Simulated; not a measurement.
# Eu4Si2S8, PBE: a self-consistent calculation at fixed positions

Program: an electronic-structure code (development build), plane waves with its own PAW datasets. The cell matches entry 2200377 of the Crystallography Open Database, at 0.970 times its volume per atom.

## Input

Lengths are in Å, energies in eV and positions fractional. Keys for the starting density, mixing and convergence are left out.

```yaml
crystal:
  lattice:
    - [6.458681, 0.0, 0.0]
    - [0.0, 6.52501, 0.0]
    - [-2.549169, 0.0, 7.712491]
  atoms:
    - { symbol: Eu, position: [0.71526, 0.25, 0.04825] }
    - { symbol: Eu, position: [0.28474, 0.75, 0.95175] }
    - { symbol: Eu, position: [0.77759, 0.25, 0.57195] }
    - { symbol: Eu, position: [0.22241, 0.75, 0.42805] }
    - { symbol: Si, position: [0.2807, 0.25, 0.204] }
    - { symbol: Si, position: [0.7193, 0.75, 0.796] }
    - { symbol: S, position: [0.114, 0.25, 0.9362] }
    - { symbol: S, position: [0.886, 0.75, 0.0638] }
    - { symbol: S, position: [0.0833, 0.25, 0.3663] }
    - { symbol: S, position: [0.9167, 0.75, 0.6337] }
    - { symbol: S, position: [0.4948, 0.999, 0.26449] }
    - { symbol: S, position: [0.5052, 0.499, 0.73551] }
    - { symbol: S, position: [0.5052, 0.001, 0.73551] }
    - { symbol: S, position: [0.4948, 0.501, 0.26449] }
kpoints:
  mp_grid: { grid: [3, 3, 3], shift: [0.5, 0.5, 0.0] }
magnetization:
  spin_polarized: false
scf:
  occupations: { method: fermi_dirac }
  lower_state_search: "off"
hamiltonian:
  pseudopotentials: { kind: paw }
  xc: pbe
basis:
  ecutwfc: 420
```

## Result

- Free energy: -43547.6137 eV per cell, -3110.5438 eV per atom (its zero depends on the PAW datasets)
- Energy extrapolated to zero smearing: -43545.8508 eV per cell
- Valence electrons: 124
- k-points at the start of the run: 10
- Spin: not polarised

Electrons near each atom are the smooth valence density's integral over a sphere (radii in Å: Eu 1.40, Si 1.40, S 1.32). The spheres may overlap, only waves up to 11 Å⁻¹ are summed, and the values aren't ionic charges.

| Atom | Electrons |
|---|---|
| Eu 1 | 14.74 |
| Eu 2 | 14.74 |
| Eu 3 | 14.72 |
| Eu 4 | 14.72 |
| Si 5 | 4.32 |
| Si 6 | 4.32 |
| S 7 | 5.44 |
| S 8 | 5.44 |
| S 9 | 5.47 |
| S 10 | 5.47 |
| S 11 | 5.50 |
| S 12 | 5.50 |
| S 13 | 5.50 |
| S 14 | 5.50 |

Long-wave Fourier components of the smooth valence density, as its integral over the cell times exp(-iG·r), in electrons:

| h k l | d, Å | Re | Im |
|---|---|---|---|
| 0 0 1 | 7.713 | 4.34 | 0.00 |
| 1 0 0 | 6.132 | -6.20 | 0.00 |
| 1 0 -1 | 5.761 | 3.29 | 0.00 |
| 0 1 1 | 4.981 | -4.13 | 0.00 |
| 0 1 -1 | 4.981 | 4.13 | 0.00 |
| 1 1 0 | 4.469 | 35.7 | 0.00 |
| 1 -1 0 | 4.469 | -35.7 | 0.00 |
| 1 1 -1 | 4.319 | -3.41 | 0.00 |
| 1 -1 -1 | 4.319 | 3.41 | 0.00 |
| 1 0 1 | 4.201 | -15.1 | 0.00 |
| 0 0 2 | 3.856 | 20.4 | 0.00 |
| 1 0 -2 | 3.855 | -19.7 | 0.00 |
| 1 1 1 | 3.532 | -0.50 | 0.00 |
| 1 -1 1 | 3.532 | 0.50 | 0.00 |

This state isn't known to be the ground state.
